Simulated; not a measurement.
# Se6Al4, PBE: a self-consistent calculation at fixed positions

Program: an electronic-structure code (development build), plane waves with its own PAW datasets. The cell matches entry 2310488 of the Crystallography Open Database, at 1.003 times its volume per atom.

## Input

Lengths are in Å, energies in eV and positions fractional. Keys for the starting density, mixing and convergence are left out.

```yaml
crystal:
  lattice:
    - [0.0, 6.737269, 0.0]
    - [5.846307, -3.368634, 0.0]
    - [3.785104, 0.0, -6.27465]
  atoms:
    - { symbol: Se, position: [0.75, 0.3334, 0.0] }
    - { symbol: Se, position: [0.5834, 0.3334, 0.5] }
    - { symbol: Se, position: [0.0833, 0.0, 0.0] }
    - { symbol: Se, position: [0.9167, 0.0, 0.5] }
    - { symbol: Se, position: [0.4166, 0.6666, 0.0] }
    - { symbol: Se, position: [0.25, 0.6666, 0.5] }
    - { symbol: Al, position: [0.4583, 0.0832, 0.875] }
    - { symbol: Al, position: [0.6249, 0.0832, 0.375] }
    - { symbol: Al, position: [0.125, 0.4166, 0.875] }
    - { symbol: Al, position: [0.2916, 0.4166, 0.375] }
kpoints:
  mp_grid: { grid: [3, 4, 3], shift: [0.0, 0.5, 0.5] }
magnetization:
  spin_polarized: false
scf:
  occupations: { method: fermi_dirac, width: 0.0136 }
  lower_state_search: "off"
hamiltonian:
  pseudopotentials: { kind: paw }
  xc: pbe
basis:
  ecutwfc: 420
```

## Result

- Free energy: -34972.3426 eV per cell, -3497.2343 eV per atom (its zero depends on the PAW datasets)
- Energy extrapolated to zero smearing: -34972.3426 eV per cell
- Valence electrons: 108
- k-points at the start of the run: 18
- Spin: not polarised

Electrons near each atom are the smooth valence density's integral over a sphere (radii in Å: Se 1.40, Al 1.40). The spheres may overlap, only waves up to 11 Å⁻¹ are summed, and the values aren't ionic charges.

| Atom | Electrons |
|---|---|
| Se 1 | 15.23 |
| Se 2 | 15.23 |
| Se 3 | 15.08 |
| Se 4 | 15.08 |
| Se 5 | 15.23 |
| Se 6 | 15.23 |
| Al 7 | 2.33 |
| Al 8 | 2.33 |
| Al 9 | 2.32 |
| Al 10 | 2.32 |

Long-wave Fourier components of the smooth valence density, as its integral over the cell times exp(-iG·r), in electrons:

| h k l | d, Å | Re | Im |
|---|---|---|---|
| 1 0 0 | 5.590 | -1.84 | -2.15 |
| 1 -1 0 | 5.590 | -1.84 | 2.15 |
| 0 1 0 | 5.006 | 0.29 | -3.09 |
| 1 0 1 | 4.941 | 1.47 | -0.20 |
| 1 -1 -1 | 4.941 | -1.47 | -0.20 |
| 1 0 -1 | 3.680 | -0.04 | -0.85 |
| 1 -1 1 | 3.680 | 0.04 | -0.85 |
| 0 1 2 | 3.634 | 1.62 | -0.02 |
| 1 1 1 | 3.373 | -0.02 | -36.6 |
| 1 -2 -1 | 3.373 | 0.02 | -36.6 |
| 2 -1 0 | 3.369 | 36.6 | 0.00 |
| 1 0 2 | 3.151 | 0.46 | -0.58 |
| 1 -1 -2 | 3.151 | 0.46 | 0.58 |
| 0 0 2 | 3.137 | 67.5 | 2.29 |

This state isn't known to be the ground state.
